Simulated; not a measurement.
# S2BrZr, a composed functional: a self-consistent calculation at fixed positions

Program: an electronic-structure code (development build), plane waves with its own PAW datasets. The cell is a known structure type with other elements put in, then strained and with its atoms displaced. It was generated, and needn't be a real material.

## Input

Lengths are in Å, energies in eV and positions fractional. Keys for the starting density, mixing and convergence are left out.

```yaml
crystal:
  lattice:
    - [2.00741, 3.48338, -0.005567]
    - [-2.007292, 3.483311, -0.001896]
    - [-0.005996, -0.007038, 6.564712]
  atoms:
    - { symbol: S, position: [0.307492, 0.32605, 0.760524] }
    - { symbol: S, position: [0.671211, 0.643338, 0.274117] }
    - { symbol: Br, position: [0.314746, 0.320764, 0.417871] }
    - { symbol: Zr, position: [0.017495, 0.006224, 0.010504] }
kpoints:
  mp_grid: { grid: [5, 5, 3], shift: [0.5, 0.0, 0.0] }
magnetization:
  spin_polarized: false
scf:
  occupations: { method: fermi_dirac }
  lower_state_search: "off"
hamiltonian:
  pseudopotentials: { kind: paw }
  xc: { exchange: r2scan, correlation: pbesol }
basis:
  ecutwfc: 500
```

## Result

- Free energy: -8817.5580 eV per cell, -2204.3895 eV per atom (its zero depends on the PAW datasets)
- Energy extrapolated to zero smearing: -8817.5122 eV per cell
- Valence electrons: 31
- k-points at the start of the run: 38
- Spin: not polarised

Electrons near each atom are the smooth valence density's integral over a sphere (radii in Å: S 1.32, Br 1.40, Zr 1.40). The spheres may overlap, only waves up to 11 Å⁻¹ are summed, and the values aren't ionic charges.

| Atom | Electrons |
|---|---|
| S 1 | 5.39 |
| S 2 | 5.42 |
| Br 3 | 6.33 |
| Zr 4 | 9.65 |

Long-wave Fourier components of the smooth valence density, as its integral over the cell times exp(-iG·r), in electrons:

| h k l | d, Å | Re | Im |
|---|---|---|---|
| 0 0 1 | 6.565 | 4.45 | -3.47 |
| 1 1 0 | 3.483 | 0.89 | 1.00 |
| 1 0 0 | 3.478 | 2.61 | -4.13 |
| 0 1 0 | 3.478 | 1.70 | -3.76 |
| 0 0 2 | 3.282 | 2.11 | 3.26 |
| 1 1 -1 | 3.080 | 11.0 | -2.08 |
| 1 0 -1 | 3.077 | 3.44 | 0.62 |
| 1 1 1 | 3.074 | 4.03 | -2.52 |
| 0 1 1 | 3.074 | 10.4 | 2.20 |
| 0 1 -1 | 3.073 | 3.93 | 0.88 |
| 1 0 1 | 3.070 | 10.6 | 1.63 |
| 1 1 -2 | 2.391 | 6.29 | 2.15 |
| 1 0 -2 | 2.390 | 4.03 | 0.26 |
| 0 1 2 | 2.388 | 6.78 | -2.27 |

This state isn't known to be the ground state.
